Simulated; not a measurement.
# LiAu2Si2, BLYP: a self-consistent calculation at fixed positions

Program: an electronic-structure code (development build), plane waves with its own PAW datasets. The cell is a known structure type with other elements put in, at an estimated volume. It was generated, and needn't be a real material.

## Input

Lengths are in Å, energies in eV and positions fractional. Keys for the starting density, mixing and convergence are left out.

```yaml
crystal:
  lattice:
    - [0.0, 4.140453, 0.0]
    - [4.140453, 0.0, 0.0]
    - [2.070227, 2.070227, -4.801775]
  atoms:
    - { symbol: Li, position: [0.0, 0.0, 0.0] }
    - { symbol: Au, position: [0.75, 0.25, 0.5] }
    - { symbol: Au, position: [0.25, 0.75, 0.5] }
    - { symbol: Si, position: [0.362, 0.362, 0.276] }
    - { symbol: Si, position: [0.638, 0.638, 0.724] }
kpoints:
  mp_grid: { grid: [5, 5, 4], shift: [0.0, 0.0, 0.0] }
magnetization:
  spin_polarized: false
scf:
  occupations: { method: fermi_dirac }
  lower_state_search: "off"
hamiltonian:
  pseudopotentials: { kind: paw }
  xc: blyp
basis:
  ecutwfc: 420
```

## Result

- Free energy: -27834.3752 eV per cell, -5566.8750 eV per atom (its zero depends on the PAW datasets)
- Energy extrapolated to zero smearing: -27834.3472 eV per cell
- Valence electrons: 49
- k-points at the start of the run: 33
- Spin: not polarised

Electrons near each atom are the smooth valence density's integral over a sphere (radii in Å: Li 1.40, Au 1.40, Si 1.40). The spheres may overlap, only waves up to 11 Å⁻¹ are summed, and the values aren't ionic charges.

| Atom | Electrons |
|---|---|
| Li 1 | 2.44 |
| Au 2 | 18.41 |
| Au 3 | 18.41 |
| Si 4 | 4.04 |
| Si 5 | 4.04 |

Long-wave Fourier components of the smooth valence density, as its integral over the cell times exp(-iG·r), in electrons:

| h k l | d, Å | Re | Im |
|---|---|---|---|
| 0 0 1 | 4.802 | -29.5 | 0.00 |
| 0 1 0 | 3.802 | -0.35 | 0.00 |
| 0 1 1 | 3.802 | -0.34 | 0.00 |
| 1 0 0 | 3.802 | -0.35 | 0.00 |
| 1 0 1 | 3.802 | -0.34 | 0.00 |
| 1 1 1 | 2.928 | -19.1 | 0.00 |
| 1 -1 0 | 2.928 | -19.1 | 0.00 |
| 0 1 2 | 2.533 | 2.63 | 0.00 |
| 1 0 2 | 2.533 | 2.63 | 0.00 |
| 0 1 -1 | 2.533 | 2.63 | 0.00 |
| 1 0 -1 | 2.533 | 2.63 | 0.00 |
| 1 1 0 | 2.500 | 20.8 | 0.00 |
| 1 1 2 | 2.500 | 20.8 | 0.00 |
| 1 -1 1 | 2.500 | 20.8 | 0.00 |

This state isn't known to be the ground state.
